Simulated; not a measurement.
# Ir4B4Cu3, a composed functional: a self-consistent calculation at fixed positions

Program: an electronic-structure code (development build), plane waves with its own PAW datasets. The cell is a crystal's, with a point defect. It was generated, and needn't be a real material.

## Input

Lengths are in Å, energies in eV and positions fractional. Keys for the starting density, mixing and convergence are left out.

```yaml
crystal:
  lattice:
    - [0.063053, 4.531792, 3.336351]
    - [-0.019563, -4.514988, 3.313728]
    - [5.142975, 0.038751, -3.291623]
  atoms:
    - { symbol: Ir, position: [0.664809, 0.632642, 0.287775] }
    - { symbol: Ir, position: [0.341807, 0.377755, 0.732776] }
    - { symbol: Ir, position: [0.13198, 0.608669, 0.236333] }
    - { symbol: Ir, position: [0.359717, 0.898229, 0.767705] }
    - { symbol: B, position: [0.703993, 0.319554, 0.979542] }
    - { symbol: B, position: [0.338325, 0.731904, 0.028748] }
    - { symbol: B, position: [0.470035, 0.593148, 0.527588] }
    - { symbol: B, position: [0.074316, 0.950222, 0.472153] }
    - { symbol: Cu, position: [0.868751, 0.543485, 0.73419] }
    - { symbol: Cu, position: [0.815798, 0.139831, 0.277441] }
    - { symbol: Cu, position: [0.895875, 0.066966, 0.779393] }
kpoints:
  mp_grid: { grid: [4, 4, 4], shift: [0.0, 0.0, 0.5] }
magnetization:
  spin_polarized: false
scf:
  occupations: { method: fermi_dirac, width: 0.0113 }
  lower_state_search: "off"
hamiltonian:
  pseudopotentials: { kind: paw }
  xc: { exchange: r2scan, correlation: pbe }
basis:
  ecutwfc: 500
```

## Result

- Free energy: -68305.0494 eV per cell, -6209.5499 eV per atom (its zero depends on the PAW datasets)
- Energy extrapolated to zero smearing: -68305.0481 eV per cell
- Valence electrons: 137
- k-points at the start of the run: 32
- Spin: not polarised

Electrons near each atom are the smooth valence density's integral over a sphere (radii in Å: Ir 1.40, B 1.15, Cu 1.40). The spheres may overlap, only waves up to 11 Å⁻¹ are summed, and the values aren't ionic charges.

| Atom | Electrons |
|---|---|
| Ir 1 | 16.16 |
| Ir 2 | 16.15 |
| Ir 3 | 16.22 |
| Ir 4 | 16.19 |
| B 5 | 2.97 |
| B 6 | 2.97 |
| B 7 | 2.99 |
| B 8 | 3.15 |
| Cu 9 | 18.38 |
| Cu 10 | 18.34 |
| Cu 11 | 18.40 |

Long-wave Fourier components of the smooth valence density, as its integral over the cell times exp(-iG·r), in electrons:

| h k l | d, Å | Re | Im |
|---|---|---|---|
| 0 0 1 | 5.164 | -3.56 | 17.2 |
| 1 0 0 | 4.806 | 15.9 | 16.8 |
| 0 1 -1 | 4.748 | -4.88 | -8.83 |
| 0 1 0 | 4.747 | -9.40 | 3.93 |
| 1 0 -1 | 4.724 | -14.2 | -2.94 |
| 1 -1 0 | 4.523 | -7.42 | 13.7 |
| 1 -1 1 | 3.433 | 5.82 | 8.99 |
| 1 -1 -1 | 3.372 | -20.6 | -5.94 |
| 1 1 -1 | 3.325 | -7.11 | 13.3 |
| 1 0 1 | 2.927 | 10.7 | -1.51 |
| 0 1 -2 | 2.895 | 1.96 | -10.9 |
| 0 1 1 | 2.894 | 9.04 | 3.77 |
| 1 0 -2 | 2.870 | -6.47 | -18.2 |
| 1 1 0 | 2.812 | 14.2 | -1.31 |

This state isn't known to be the ground state.
